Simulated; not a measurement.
# Ag7PtTe4, r2SCAN: a self-consistent calculation at fixed positions

Program: an electronic-structure code (development build), plane waves with its own PAW datasets. The cell is a crystal's, with a point defect. It was generated, and needn't be a real material.

## Input

Lengths are in Å, energies in eV and positions fractional. Keys for the starting density, mixing and convergence are left out.

```yaml
crystal:
  lattice:
    - [7.805839, -0.002196, -0.001122]
    - [-0.001216, 4.323383, 0.001883]
    - [3.054566, 0.002288, 7.222317]
  atoms:
    - { symbol: Ag, position: [0.657547, 0.179664, 0.374028] }
    - { symbol: Ag, position: [0.866464, 0.608077, 0.121156] }
    - { symbol: Ag, position: [0.379252, 0.837852, 0.637415] }
    - { symbol: Pt, position: [0.134718, 0.352534, 0.871973] }
    - { symbol: Ag, position: [0.358185, 0.821183, 0.985442] }
    - { symbol: Ag, position: [0.17541, 0.350148, 0.492764] }
    - { symbol: Ag, position: [0.65837, 0.179883, 0.990838] }
    - { symbol: Ag, position: [0.826605, 0.648067, 0.475951] }
    - { symbol: Te, position: [0.041663, 0.134842, 0.22488] }
    - { symbol: Te, position: [0.495957, 0.668674, 0.245338] }
    - { symbol: Te, position: [0.955624, 0.819411, 0.772527] }
    - { symbol: Te, position: [0.529508, 0.31131, 0.733663] }
kpoints:
  mp_grid: { grid: [3, 4, 3], shift: [0.5, 0.5, 0.5] }
magnetization:
  spin_polarized: false
scf:
  occupations: { method: fermi_dirac, width: 0.0196 }
  lower_state_search: "off"
hamiltonian:
  pseudopotentials: { kind: paw }
  xc: r2scan
basis:
  ecutwfc: 500
```

## Result

- Free energy: -93742.6639 eV per cell, -7811.8887 eV per atom (its zero depends on the PAW datasets)
- Energy extrapolated to zero smearing: -93742.6622 eV per cell
- Valence electrons: 215
- k-points at the start of the run: 18
- Spin: not polarised

Electrons near each atom are the smooth valence density's integral over a sphere (radii in Å: Ag 1.40, Pt 1.40, Te 1.40). The spheres may overlap, only waves up to 11 Å⁻¹ are summed, and the values aren't ionic charges.

| Atom | Electrons |
|---|---|
| Ag 1 | 18.28 |
| Ag 2 | 18.41 |
| Ag 3 | 18.22 |
| Pt 4 | 17.09 |
| Ag 5 | 18.16 |
| Ag 6 | 18.02 |
| Ag 7 | 18.17 |
| Ag 8 | 18.12 |
| Te 9 | 14.23 |
| Te 10 | 14.26 |
| Te 11 | 14.15 |
| Te 12 | 14.31 |

Long-wave Fourier components of the smooth valence density, as its integral over the cell times exp(-iG·r), in electrons:

| h k l | d, Å | Re | Im |
|---|---|---|---|
| 0 0 1 | 7.223 | 3.70 | -0.30 |
| 1 0 0 | 7.190 | -5.05 | 6.79 |
| 1 0 1 | 6.521 | 28.1 | -6.30 |
| 0 1 0 | 4.323 | -8.16 | -1.23 |
| 1 0 -1 | 4.323 | -26.1 | 5.18 |
| 1 0 2 | 3.892 | -5.52 | 4.80 |
| 2 0 1 | 3.876 | 4.13 | 7.33 |
| 0 1 1 | 3.711 | 6.24 | 6.99 |
| 0 1 -1 | 3.708 | 11.1 | -2.62 |
| 1 -1 0 | 3.707 | -18.0 | -2.05 |
| 1 1 0 | 3.704 | -13.0 | -5.08 |
| 0 0 2 | 3.611 | 11.4 | 5.22 |
| 1 1 1 | 3.603 | -3.94 | -5.33 |
| 1 -1 1 | 3.603 | -8.33 | -6.30 |

This state isn't known to be the ground state.
